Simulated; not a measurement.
# Mo3Si6, r2SCAN: a self-consistent calculation at fixed positions

Program: an electronic-structure code (development build), plane waves with its own PAW datasets. The cell is a known structure type with other elements put in, at an estimated volume. It was generated, and needn't be a real material.

## Input

Lengths are in Å, energies in eV and positions fractional. Keys for the starting density, mixing and convergence are left out.

```yaml
crystal:
  lattice:
    - [4.69930837, 0.0, 0.0]
    - [-2.34965419, 4.0697218, 0.0]
    - [0.0, 0.0, 6.45382597]
  atoms:
    - { symbol: Mo, position: [0.5, 0.0, 0.0] }
    - { symbol: Mo, position: [0.5, 0.5, 0.66667] }
    - { symbol: Mo, position: [0.0, 0.5, 0.33333] }
    - { symbol: Si, position: [0.15897, 0.31794, 0.0] }
    - { symbol: Si, position: [0.84103, 0.15897, 0.66667] }
    - { symbol: Si, position: [0.68206, 0.84103, 0.33333] }
    - { symbol: Si, position: [0.84103, 0.68206, 0.0] }
    - { symbol: Si, position: [0.15897, 0.84103, 0.66667] }
    - { symbol: Si, position: [0.31794, 0.15897, 0.33333] }
kpoints:
  mp_grid: { grid: [5, 5, 3], shift: [0.0, 0.0, 0.5] }
magnetization:
  spin_polarized: false
scf:
  occupations: { method: methfessel_paxton, width: 0.2788 }
  lower_state_search: "off"
hamiltonian:
  pseudopotentials: { kind: paw }
  xc: r2scan
basis:
  ecutwfc: 500
```

## Result

- Free energy: -18740.8980 eV per cell, -2082.3220 eV per atom (its zero depends on the PAW datasets)
- Energy extrapolated to zero smearing: -18740.9039 eV per cell
- Valence electrons: 66
- k-points at the start of the run: 10
- Spin: not polarised

Electrons near each atom are the smooth valence density's integral over a sphere (radii in Å: Mo 1.40, Si 1.40). The spheres may overlap, only waves up to 11 Å⁻¹ are summed, and the values aren't ionic charges.

| Atom | Electrons |
|---|---|
| Mo 1 | 12.95 |
| Mo 2 | 12.95 |
| Mo 3 | 12.95 |
| Si 4 | 3.75 |
| Si 5 | 3.75 |
| Si 6 | 3.75 |
| Si 7 | 3.75 |
| Si 8 | 3.75 |
| Si 9 | 3.75 |

Long-wave Fourier components of the smooth valence density, as its integral over the cell times exp(-iG·r), in electrons:

| h k l | d, Å | Re | Im |
|---|---|---|---|
| 0 1 0 | 4.070 | -7.31 | 0.00 |
| 1 0 0 | 4.070 | -7.31 | 0.00 |
| 1 -1 0 | 4.070 | -7.31 | 0.00 |
| 0 1 1 | 3.442 | 14.9 | 0.00 |
| 0 1 -1 | 3.442 | 14.9 | 0.00 |
| 1 0 1 | 3.442 | -7.43 | -12.9 |
| 1 0 -1 | 3.442 | -7.43 | 12.9 |
| 1 -1 1 | 3.442 | -7.43 | 12.9 |
| 1 -1 -1 | 3.442 | -7.43 | -12.9 |
| 0 1 2 | 2.529 | 11.6 | 0.00 |
| 0 1 -2 | 2.529 | 11.6 | 0.00 |
| 1 0 2 | 2.529 | -5.78 | 10.0 |
| 1 0 -2 | 2.529 | -5.78 | -10.0 |
| 1 -1 2 | 2.529 | -5.78 | -10.0 |

This state isn't known to be the ground state.
